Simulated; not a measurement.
# Cl6B2, RPBE: a self-consistent calculation at fixed positions

Program: an electronic-structure code (development build), plane waves with its own PAW datasets. The cell is a known structure type with other elements put in, at an estimated volume. It was generated, and needn't be a real material.

## Input

Lengths are in Å, energies in eV and positions fractional. Keys for the starting density, mixing and convergence are left out.

```yaml
crystal:
  lattice:
    - [6.038266, 0.0, 0.0]
    - [-3.019133, 5.229293, 0.0]
    - [0.0, 0.0, 6.469974]
  atoms:
    - { symbol: Cl, position: [0.3333, 0.0, 0.25] }
    - { symbol: Cl, position: [0.3333, 0.3333, 0.75] }
    - { symbol: Cl, position: [0.0, 0.3333, 0.25] }
    - { symbol: Cl, position: [0.6667, 0.0, 0.75] }
    - { symbol: Cl, position: [0.6667, 0.6667, 0.25] }
    - { symbol: Cl, position: [0.0, 0.6667, 0.75] }
    - { symbol: B, position: [0.3333, 0.6667, 0.25] }
    - { symbol: B, position: [0.6666, 0.3333, 0.75] }
kpoints:
  mp_grid: { grid: [4, 4, 3], shift: [0.0, 0.0, 0.0] }
magnetization:
  spin_polarized: false
scf:
  occupations: { method: methfessel_paxton, width: 0.1859 }
  lower_state_search: "off"
hamiltonian:
  pseudopotentials: { kind: paw }
  xc: rpbe
basis:
  ecutwfc: 420
```

## Result

- Free energy: -6817.4069 eV per cell, -852.1759 eV per atom (its zero depends on the PAW datasets)
- Energy extrapolated to zero smearing: -6817.4069 eV per cell
- Valence electrons: 48
- k-points at the start of the run: 20
- Spin: not polarised

Electrons near each atom are the smooth valence density's integral over a sphere (radii in Å: Cl 1.28, B 1.15). The spheres may overlap, only waves up to 11 Å⁻¹ are summed, and the values aren't ionic charges.

| Atom | Electrons |
|---|---|
| Cl 1 | 6.15 |
| Cl 2 | 6.15 |
| Cl 3 | 6.15 |
| Cl 4 | 6.15 |
| Cl 5 | 6.15 |
| Cl 6 | 6.15 |
| B 7 | 2.38 |
| B 8 | 2.38 |

Long-wave Fourier components of the smooth valence density, as its integral over the cell times exp(-iG·r), in electrons:

| h k l | d, Å | Re | Im |
|---|---|---|---|
| 0 1 0 | 5.229 | -2.01 | 0.00 |
| 1 0 0 | 5.229 | -2.01 | 0.00 |
| 1 -1 0 | 5.229 | -2.01 | 0.00 |
| 0 1 1 | 4.067 | 2.91 | 0.00 |
| 0 1 -1 | 4.067 | -2.91 | 0.00 |
| 1 0 1 | 4.067 | -2.91 | 0.00 |
| 1 0 -1 | 4.067 | 2.91 | 0.00 |
| 1 -1 1 | 4.067 | 2.91 | 0.00 |
| 1 -1 -1 | 4.067 | -2.91 | 0.00 |
| 0 0 2 | 3.235 | -25.4 | 0.00 |
| 1 1 0 | 3.019 | -8.38 | 0.00 |
| 1 -2 0 | 3.019 | -8.38 | 0.00 |
| 2 -1 0 | 3.019 | -8.38 | 0.00 |
| 0 1 2 | 2.751 | 1.08 | 0.00 |

This state isn't known to be the ground state.
